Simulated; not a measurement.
# Nb4S8, r2SCAN: a self-consistent calculation at fixed positions

Program: an electronic-structure code (development build), plane waves with its own PAW datasets. The cell is a slab in vacuum. It was generated, and needn't be a real material.

## Input

Lengths are in Å, energies in eV and positions fractional. Keys for the starting density, mixing and convergence are left out.

```yaml
crystal:
  lattice:
    - [3.068257, 0.0, 0.0]
    - [1.554528, -2.680499, 0.0]
    - [0.0, 0.0, 37.95689662]
  atoms:
    - { symbol: Nb, position: [0.822778, 0.840839, 0.26047516] }
    - { symbol: Nb, position: [0.577333, 0.408619, 0.42215835] }
    - { symbol: Nb, position: [0.17546, 0.127443, 0.57910197] }
    - { symbol: Nb, position: [0.822746, 0.703119, 0.73446196] }
    - { symbol: S, position: [0.154309, 0.181161, 0.22393822] }
    - { symbol: S, position: [0.847907, 0.818063, 0.37851722] }
    - { symbol: S, position: [0.481851, 0.411805, 0.53873615] }
    - { symbol: S, position: [0.15113, 0.076922, 0.69761958] }
    - { symbol: S, position: [0.201227, 0.130444, 0.30077801] }
    - { symbol: S, position: [0.88113, 0.7829, 0.46210218] }
    - { symbol: S, position: [0.472997, 0.454805, 0.61835126] }
    - { symbol: S, position: [0.227162, 0.946171, 0.77606178] }
kpoints:
  mp_grid: { grid: [7, 7, 1], shift: [0.0, 0.0, 0.0] }
magnetization:
  spin_polarized: false
scf:
  occupations: { method: methfessel_paxton, width: 0.0575 }
  lower_state_search: "off"
hamiltonian:
  pseudopotentials: { kind: paw }
  xc: r2scan
efield:
  axis: 3
  dipole_correction: true
  amplitude: 0.226
basis:
  ecutwfc: 500
```

## Result

- Free energy: -25509.6036 eV per cell, -2125.8003 eV per atom (its zero depends on the PAW datasets)
- Energy extrapolated to zero smearing: -25509.6030 eV per cell
- Valence electrons: 100
- k-points at the start of the run: 25
- Spin: not polarised

Electrons near each atom are the smooth valence density's integral over a sphere (radii in Å: Nb 1.40, S 1.32). The spheres may overlap, only waves up to 11 Å⁻¹ are summed, and the values aren't ionic charges.

| Atom | Electrons |
|---|---|
| Nb 1 | 12.30 |
| Nb 2 | 11.96 |
| Nb 3 | 12.17 |
| Nb 4 | 12.25 |
| S 5 | 5.90 |
| S 6 | 5.54 |
| S 7 | 5.72 |
| S 8 | 5.89 |
| S 9 | 5.71 |
| S 10 | 5.71 |
| S 11 | 5.76 |
| S 12 | 5.65 |

Long-wave Fourier components of the smooth valence density, as the integral over the cell of the density times exp(-iG·r), in electrons:

| h k l | d, Å | Re | Im |
|---|---|---|---|
| 0 0 1 | 37.957 | -47.0 | -0.04 |
| 0 0 2 | 18.978 | -20.4 | -1.05 |
| 0 0 3 | 12.652 | 6.50 | 0.76 |
| 0 0 4 | 9.489 | 20.4 | 1.15 |
| 0 0 5 | 7.591 | 10.8 | -0.87 |
| 0 0 6 | 6.326 | -43.3 | -1.36 |
| 0 0 7 | 5.422 | 25.7 | 0.57 |
| 0 0 8 | 4.745 | 2.02 | 2.83 |
| 0 0 9 | 4.217 | -3.57 | -2.71 |
| 0 0 10 | 3.796 | -3.31 | -1.26 |
| 0 0 11 | 3.451 | 1.36 | 2.54 |
| 0 0 12 | 3.163 | 4.19 | 0.19 |
| 0 0 13 | 2.920 | -6.03 | -0.99 |
| 0 0 14 | 2.711 | 2.37 | -1.71 |

This state isn't known to be the ground state.
